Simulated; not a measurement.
# FeGe2Cd2, a composed functional: a self-consistent calculation at fixed positions

Program: an electronic-structure code (development build), plane waves with its own PAW datasets. The cell is a known structure type with other elements put in, at an estimated volume. It was generated, and needn't be a real material.

## Input

Lengths are in Å, energies in eV and positions fractional. Keys for the starting density, mixing and convergence are left out.

```yaml
crystal:
  lattice:
    - [0.0, 4.255471, 0.0]
    - [4.255471, 0.0, 0.0]
    - [2.127735, 2.127735, -5.426658]
  atoms:
    - { symbol: Fe, position: [0.0, 0.0, 0.0] }
    - { symbol: Ge, position: [0.391, 0.391, 0.218] }
    - { symbol: Ge, position: [0.609, 0.609, 0.782] }
    - { symbol: Cd, position: [0.75, 0.25, 0.5] }
    - { symbol: Cd, position: [0.25, 0.75, 0.5] }
kpoints:
  mp_grid: { grid: [3, 3, 2], shift: [0, 0, 0] }
magnetization:
  spin_polarized: false
scf:
  occupations: { method: fermi_dirac }
hamiltonian:
  pseudopotentials: { kind: paw }
  xc:
    exchange: hjs_pbesol
    correlation: pbesol
    exx: { coeff: 0.211, omega: 0.272 }
basis:
  ecutwfc: 420
```

## Result

The hybrid ran on the mesh above. Its free energy and density were then corrected to a 5×5×4 mesh, by adding the change that a PBEsol run showed between the two meshes.

- Free energy: -29384.1712 eV per cell, -5876.8342 eV per atom (its zero depends on the PAW datasets)
- Valence electrons: 84
- k-points at the start of the run: 8
- Spin: not polarised

Electrons near each atom are the smooth valence density's integral over a sphere (radii in Å: Fe 1.40, Ge 1.40, Cd 1.40). The spheres may overlap, only waves up to 11 Å⁻¹ are summed, and the values aren't ionic charges.

| Atom | Electrons |
|---|---|
| Fe 1 | 14.96 |
| Ge 2 | 13.13 |
| Ge 3 | 13.13 |
| Cd 4 | 18.98 |
| Cd 5 | 18.98 |

Long-wave Fourier components of the smooth valence density, as its integral over the cell times exp(-iG·r), in electrons:

| h k l | d, Å | Re | Im |
|---|---|---|---|
| 0 0 1 | 5.427 | -15.7 | 0.00 |
| 0 1 0 | 3.962 | -4.20 | 0.00 |
| 0 1 1 | 3.962 | -4.18 | 0.00 |
| 1 0 0 | 3.962 | -4.20 | 0.00 |
| 1 0 1 | 3.962 | -4.18 | 0.00 |
| 1 1 1 | 3.009 | 3.82 | 0.00 |
| 1 -1 0 | 3.009 | 3.80 | 0.00 |
| 0 1 2 | 2.756 | 19.4 | 0.00 |
| 0 1 -1 | 2.756 | 19.4 | 0.00 |
| 1 0 2 | 2.756 | 19.4 | 0.00 |
| 1 0 -1 | 2.756 | 19.4 | 0.00 |
| 0 0 2 | 2.713 | 18.9 | 0.00 |
| 1 1 0 | 2.632 | 38.4 | 0.00 |
| 1 1 2 | 2.632 | 38.4 | 0.00 |

This state isn't known to be the ground state.
